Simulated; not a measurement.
# DyAu2Ge2, PBE: a self-consistent calculation at fixed positions

Program: an electronic-structure code (development build), plane waves with its own PAW datasets. The cell is a known structure type with other elements put in, then strained and with its atoms displaced. It was generated, and needn't be a real material.

## Input

Lengths are in Å, energies in eV and positions fractional. Keys for the starting density, mixing and convergence are left out.

```yaml
crystal:
  lattice:
    - [0.167468, 4.344929, -0.022503]
    - [4.60972, 0.167468, -0.132379]
    - [2.541443, 2.282182, -5.12209]
  atoms:
    - { symbol: Dy, position: [0.991702, 0.986318, 0.990765] }
    - { symbol: Au, position: [0.769927, 0.301836, 0.468527] }
    - { symbol: Au, position: [0.231872, 0.747858, 0.510443] }
    - { symbol: Ge, position: [0.339935, 0.382477, 0.260268] }
    - { symbol: Ge, position: [0.610848, 0.633181, 0.755602] }
kpoints:
  mp_grid: { grid: [5, 5, 4], shift: [0.5, 0.0, 0.5] }
magnetization:
  spin_polarized: false
scf:
  occupations: { method: fermi_dirac }
  lower_state_search: "off"
hamiltonian:
  pseudopotentials: { kind: paw }
  xc: pbe
basis:
  ecutwfc: 420
```

## Result

- Free energy: -45492.3559 eV per cell, -9098.4712 eV per atom (its zero depends on the PAW datasets)
- Energy extrapolated to zero smearing: -45491.9459 eV per cell
- Valence electrons: 86
- k-points at the start of the run: 50
- Spin: not polarised

Electrons near each atom are the smooth valence density's integral over a sphere (radii in Å: Dy 1.40, Au 1.40, Ge 1.40). The spheres may overlap, only waves up to 11 Å⁻¹ are summed, and the values aren't ionic charges.

| Atom | Electrons |
|---|---|
| Dy 1 | 17.82 |
| Au 2 | 18.09 |
| Au 3 | 18.06 |
| Ge 4 | 13.34 |
| Ge 5 | 13.12 |

Long-wave Fourier components of the smooth valence density, as its integral over the cell times exp(-iG·r), in electrons:

| h k l | d, Å | Re | Im |
|---|---|---|---|
| 0 0 1 | 5.038 | -15.2 | -1.10 |
| 0 1 1 | 4.275 | 0.55 | 3.71 |
| 0 1 0 | 4.091 | -5.56 | 2.87 |
| 1 0 1 | 3.993 | -1.17 | -0.06 |
| 1 0 0 | 3.973 | 3.88 | -1.49 |
| 1 1 1 | 3.277 | 8.65 | 6.15 |
| 1 -1 0 | 3.042 | 8.31 | -0.06 |
| 1 1 2 | 2.808 | 34.4 | 2.38 |
| 0 1 2 | 2.790 | 27.1 | 0.39 |
| 1 1 0 | 2.690 | 30.2 | -1.79 |
| 1 0 2 | 2.664 | 20.6 | 2.23 |
| 1 0 -1 | 2.646 | 19.6 | 3.06 |
| 1 -1 -1 | 2.644 | 30.6 | 0.31 |
| 0 1 -1 | 2.639 | 30.2 | -1.03 |

This state isn't known to be the ground state.
